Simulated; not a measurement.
# Er2P2, PBE +U: a self-consistent calculation at fixed positions

Program: an electronic-structure code (development build), plane waves with its own PAW datasets. The cell is a known structure type with other elements put in, at an estimated volume. It was generated, and needn't be a real material.

## Input

Lengths are in Å, energies in eV and positions fractional. Keys for the starting density, mixing and convergence are left out.

```yaml
crystal:
  lattice:
    - [5.5169092, 2.7584546, 2.7584546]
    - [2.7584546, 5.5169092, 2.7584546]
    - [2.7584546, 2.7584546, 5.5169092]
  atoms:
    - { symbol: Er, position: [0.0, 0.0, 0.0], spin: 3.0 }
    - { symbol: Er, position: [0.5, 0.5, 0.5], spin: -3.0 }
    - { symbol: P, position: [0.25, 0.25, 0.25] }
    - { symbol: P, position: [0.75, 0.75, 0.75] }
kpoints:
  mp_grid: { grid: [5, 5, 5], shift: [0.0, 0.0, 0.0] }
magnetization:
  spin_polarized: true
scf:
  occupations: { method: fermi_dirac, width: 0.0217 }
hamiltonian:
  pseudopotentials: { kind: paw }
  xc: pbe
  hubbard:
    projectors: all-electron-ortho-atomic
    sites: [{ species: Er, l: f, u_eff: 2.14 }]
basis:
  ecutwfc: 420
```

## Result

- Free energy: -25690.9763 eV per cell, -6422.7441 eV per atom (its zero depends on the PAW datasets)
- Energy extrapolated to zero smearing: -25690.9750 eV per cell
- Valence electrons: 54
- k-points at the start of the run: 63 (the crystal's symmetry wasn't imposed)
- Spin: collinear
- Total spin moment of the cell: about 0.0 μB

Electrons near each atom are the smooth valence density's integral over a sphere (radii in Å: Er 1.40, P 1.39). The spheres may overlap, only waves up to 11 Å⁻¹ are summed, and the values aren't ionic charges. The spin moments are the program's own, from other spheres that don't overlap.

| Atom | Electrons | Spin moment, μB |
|---|---|---|
| Er 1 | 19.94 | 2.90 |
| Er 2 | 19.94 | -2.90 |
| P 3 | 4.71 | 0.00 |
| P 4 | 4.71 | 0.00 |

Long-wave Fourier components of the smooth valence density, as its integral over the cell times exp(-iG·r), in electrons:

| h k l | d, Å | Re | Im |
|---|---|---|---|
| 1 1 0 | 3.185 | 25.7 | 0.00 |
| 2 2 2 | 3.185 | 25.7 | 0.00 |
| 0 1 1 | 3.185 | 25.7 | 0.00 |
| 1 0 1 | 3.185 | 25.7 | 0.00 |
| 1 2 1 | 2.759 | 30.1 | 0.00 |
| 2 1 1 | 2.759 | 30.1 | 0.00 |
| 1 1 2 | 2.759 | 30.1 | 0.00 |
| 3 3 2 | 1.950 | 20.1 | 0.00 |
| 0 1 -1 | 1.950 | 20.1 | 0.00 |
| 1 0 -1 | 1.950 | 20.1 | 0.00 |
| 1 -1 0 | 1.950 | 20.1 | 0.00 |
| 2 3 3 | 1.950 | 20.1 | 0.00 |
| 3 2 3 | 1.950 | 20.1 | 0.00 |
| 2 3 1 | 1.663 | 16.0 | 0.00 |

This state isn't known to be the ground state. An open f shell has many self-consistent states, and a run often ends in a higher one.
